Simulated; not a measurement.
# Zn2Pr2, r2SCAN: a self-consistent calculation at fixed positions

Program: an electronic-structure code (development build), plane waves with its own PAW datasets. The cell is strained, with displaced atoms. It was generated, and needn't be a real material.

## Input

Lengths are in Å, energies in eV and positions fractional. Keys for the starting density, mixing and convergence are left out.

```yaml
crystal:
  lattice:
    - [3.69778, -0.017937, -3.821868]
    - [-0.040353, 3.71683, -0.022415]
    - [3.645891, -0.062768, 3.76998]
  atoms:
    - { symbol: Zn, position: [0.018315, 0.499618, 0.50259] }
    - { symbol: Zn, position: [0.52477, 0.520048, 0.003237] }
    - { symbol: Pr, position: [0.98366, 0.040648, 0.002654] }
    - { symbol: Pr, position: [0.524188, 0.011771, 0.511421] }
kpoints:
  mp_grid: { grid: [4, 5, 4], shift: [0.5, 0.5, 0.0] }
magnetization:
  spin_polarized: false
scf:
  occupations: { method: fermi_dirac }
  lower_state_search: standard
hamiltonian:
  pseudopotentials: { kind: paw }
  xc: r2scan
basis:
  ecutwfc: 500
```

## Result

- Free energy: -20546.9990 eV per cell, -5136.7497 eV per atom (its zero depends on the PAW datasets)
- Energy extrapolated to zero smearing: -20546.6761 eV per cell
- Valence electrons: 50
- k-points at the start of the run: 40
- Spin: not polarised

Electrons near each atom are the smooth valence density's integral over a sphere (radii in Å: Zn 1.40, Pr 1.40). The spheres may overlap, only waves up to 11 Å⁻¹ are summed, and the values aren't ionic charges.

| Atom | Electrons |
|---|---|
| Zn 1 | 11.22 |
| Zn 2 | 11.23 |
| Pr 3 | 10.39 |
| Pr 4 | 10.40 |

Long-wave Fourier components of the smooth valence density, as its integral over the cell times exp(-iG·r), in electrons:

| h k l | d, Å | Re | Im |
|---|---|---|---|
| 1 0 0 | 5.315 | 0.12 | 2.88 |
| 0 0 1 | 5.240 | 0.03 | 0.48 |
| 1 0 -1 | 3.795 | -4.28 | 2.54 |
| 0 1 0 | 3.716 | -4.67 | -1.20 |
| 1 0 1 | 3.671 | -4.57 | 1.92 |
| 0 1 -1 | 3.066 | -0.12 | -0.28 |
| 1 -1 0 | 3.056 | -0.29 | 3.18 |
| 1 1 0 | 3.035 | -0.21 | -1.02 |
| 0 1 1 | 2.997 | -0.06 | 0.43 |
| 1 1 -1 | 2.671 | 24.6 | -4.13 |
| 2 0 0 | 2.657 | 24.0 | -4.64 |
| 1 -1 1 | 2.641 | 24.3 | -0.60 |
| 1 -1 -1 | 2.639 | 24.3 | 0.76 |
| 0 0 2 | 2.620 | 24.4 | -1.35 |

This state isn't known to be the ground state.
